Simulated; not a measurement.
# P2Cu2Hf2Mo2Ta2N2, r2SCAN: a self-consistent calculation at fixed positions

Program: an electronic-structure code (development build), plane waves with its own PAW datasets. The cell is a stack of two films. It was generated, and needn't be a real material.

## Input

Lengths are in Å, energies in eV and positions fractional. Keys for the starting density, mixing and convergence are left out.

```yaml
crystal:
  lattice:
    - [7.364337, 0.016588, -0.207632]
    - [0.479463, -4.163731, 0.096394]
    - [-0.229024, -0.227745, 8.671471]
  atoms:
    - { symbol: P, position: [0.123557, 0.783305, 0.260629] }
    - { symbol: P, position: [0.339078, 0.161641, 0.557177] }
    - { symbol: Cu, position: [0.585746, 0.541393, 0.064909] }
    - { symbol: Cu, position: [0.8068, 0.933399, 0.368718] }
    - { symbol: Hf, position: [0.216321, 0.222846, 0.07612] }
    - { symbol: Hf, position: [0.4448, 0.638034, 0.386675] }
    - { symbol: Mo, position: [0.182446, 0.007682, 0.804433] }
    - { symbol: Mo, position: [0.376102, 0.501799, 0.784568] }
    - { symbol: Ta, position: [0.607671, 0.02802, 0.79317] }
    - { symbol: Ta, position: [0.939958, 0.528638, 0.778345] }
    - { symbol: "N", position: [0.888306, 0.032529, 0.789285] }
    - { symbol: "N", position: [0.667084, 0.540575, 0.791172] }
kpoints:
  mp_grid: { grid: [3, 4, 2], shift: [0.5, 0.0, 0.0] }
magnetization:
  spin_polarized: false
scf:
  occupations: { method: fermi_dirac }
  lower_state_search: "off"
hamiltonian:
  pseudopotentials: { kind: paw }
  xc: r2scan
basis:
  ecutwfc: 500
```

## Result

- Free energy: -76836.5993 eV per cell, -6403.0499 eV per atom (its zero depends on the PAW datasets)
- Energy extrapolated to zero smearing: -76836.4740 eV per cell
- Valence electrons: 164
- k-points at the start of the run: 14
- Spin: not polarised

Electrons near each atom are the smooth valence density's integral over a sphere (radii in Å: P 1.39, Cu 1.40, Hf 1.40, Mo 1.40, Ta 1.40, N 1.02). The spheres may overlap, only waves up to 11 Å⁻¹ are summed, and the values aren't ionic charges.

| Atom | Electrons |
|---|---|
| P 1 | 4.52 |
| P 2 | 4.62 |
| Cu 3 | 18.15 |
| Cu 4 | 18.02 |
| Hf 5 | 23.84 |
| Hf 6 | 23.71 |
| Mo 7 | 13.07 |
| Mo 8 | 13.02 |
| Ta 9 | 11.40 |
| Ta 10 | 11.34 |
| N 11 | 5.01 |
| N 12 | 5.05 |

Long-wave Fourier components of the smooth valence density, as its integral over the cell times exp(-iG·r), in electrons:

| h k l | d, Å | Re | Im |
|---|---|---|---|
| 0 0 1 | 8.653 | 17.9 | 6.10 |
| 1 0 0 | 7.308 | -26.6 | -13.8 |
| 1 0 -1 | 5.756 | 3.64 | -24.0 |
| 1 0 1 | 5.425 | 3.91 | -5.67 |
| 0 0 2 | 4.326 | -16.5 | 29.3 |
| 0 1 0 | 4.160 | -8.33 | 6.54 |
| 0 1 1 | 3.829 | 0.06 | -25.9 |
| 1 0 -2 | 3.825 | 4.92 | -1.85 |
| 1 1 0 | 3.808 | 9.75 | -10.7 |
| 0 1 -1 | 3.675 | -21.6 | -28.9 |
| 2 0 0 | 3.654 | -8.18 | 1.04 |
| 1 0 2 | 3.628 | -29.3 | -12.4 |
| 1 1 1 | 3.507 | -16.1 | -28.5 |
| 1 1 -1 | 3.464 | -12.8 | -12.8 |

This state isn't known to be the ground state.
